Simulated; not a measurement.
# Ni2BGa, PBE: a self-consistent calculation at fixed positions

Program: an electronic-structure code (development build), plane waves with its own PAW datasets. The cell is a known structure type with other elements put in, then strained and with its atoms displaced. It was generated, and needn't be a real material.

## Input

Lengths are in Å, energies in eV and positions fractional. Keys for the starting density, mixing and convergence are left out.

```yaml
crystal:
  lattice:
    - [0.010556, 2.767583, 2.739317]
    - [2.696336, 0.031454, 2.718418]
    - [2.706474, 2.756822, 0.021316]
  atoms:
    - { symbol: Ni, position: [0.266875, 0.279689, 0.254463] }
    - { symbol: Ni, position: [0.774307, 0.747078, 0.757362] }
    - { symbol: B, position: [0.471417, 0.486802, 0.543235] }
    - { symbol: Ga, position: [0.972041, 0.057197, 0.983947] }
kpoints:
  mp_grid: { grid: [6, 6, 6], shift: [0.5, 0.0, 0.0] }
magnetization:
  spin_polarized: false
scf:
  occupations: { method: fermi_dirac }
  lower_state_search: "off"
hamiltonian:
  pseudopotentials: { kind: paw }
  xc: pbe
basis:
  ecutwfc: 420
```

## Result

- Free energy: -15617.6707 eV per cell, -3904.4177 eV per atom (its zero depends on the PAW datasets)
- Energy extrapolated to zero smearing: -15617.6414 eV per cell
- Valence electrons: 52
- k-points at the start of the run: 108
- Spin: not polarised

Electrons near each atom are the smooth valence density's integral over a sphere (radii in Å: Ni 1.38, B 1.15, Ga 1.40). The spheres may overlap, only waves up to 11 Å⁻¹ are summed, and the values aren't ionic charges.

| Atom | Electrons |
|---|---|
| Ni 1 | 18.20 |
| Ni 2 | 18.23 |
| B 3 | 2.58 |
| Ga 4 | 12.89 |

Long-wave Fourier components of the smooth valence density, as its integral over the cell times exp(-iG·r), in electrons:

| h k l | d, Å | Re | Im |
|---|---|---|---|
| 1 1 1 | 3.165 | 9.80 | -1.25 |
| 1 0 0 | 3.149 | 8.44 | 1.29 |
| 0 0 1 | 3.132 | 8.15 | 1.32 |
| 0 1 0 | 3.117 | 4.43 | -3.15 |
| 1 0 1 | 2.746 | -16.3 | 6.64 |
| 1 1 0 | 2.718 | -15.8 | 4.25 |
| 0 1 1 | 2.696 | -16.2 | 0.70 |
| 2 1 1 | 1.947 | 26.0 | -6.87 |
| 1 1 2 | 1.931 | 26.5 | -5.72 |
| 0 1 -1 | 1.917 | 26.3 | -3.78 |
| 1 -1 0 | 1.917 | 26.0 | 2.53 |
| 1 2 1 | 1.914 | 25.1 | -9.33 |
| 1 0 -1 | 1.914 | 27.0 | -1.20 |
| 2 1 2 | 1.662 | 5.11 | 1.42 |

This state isn't known to be the ground state.
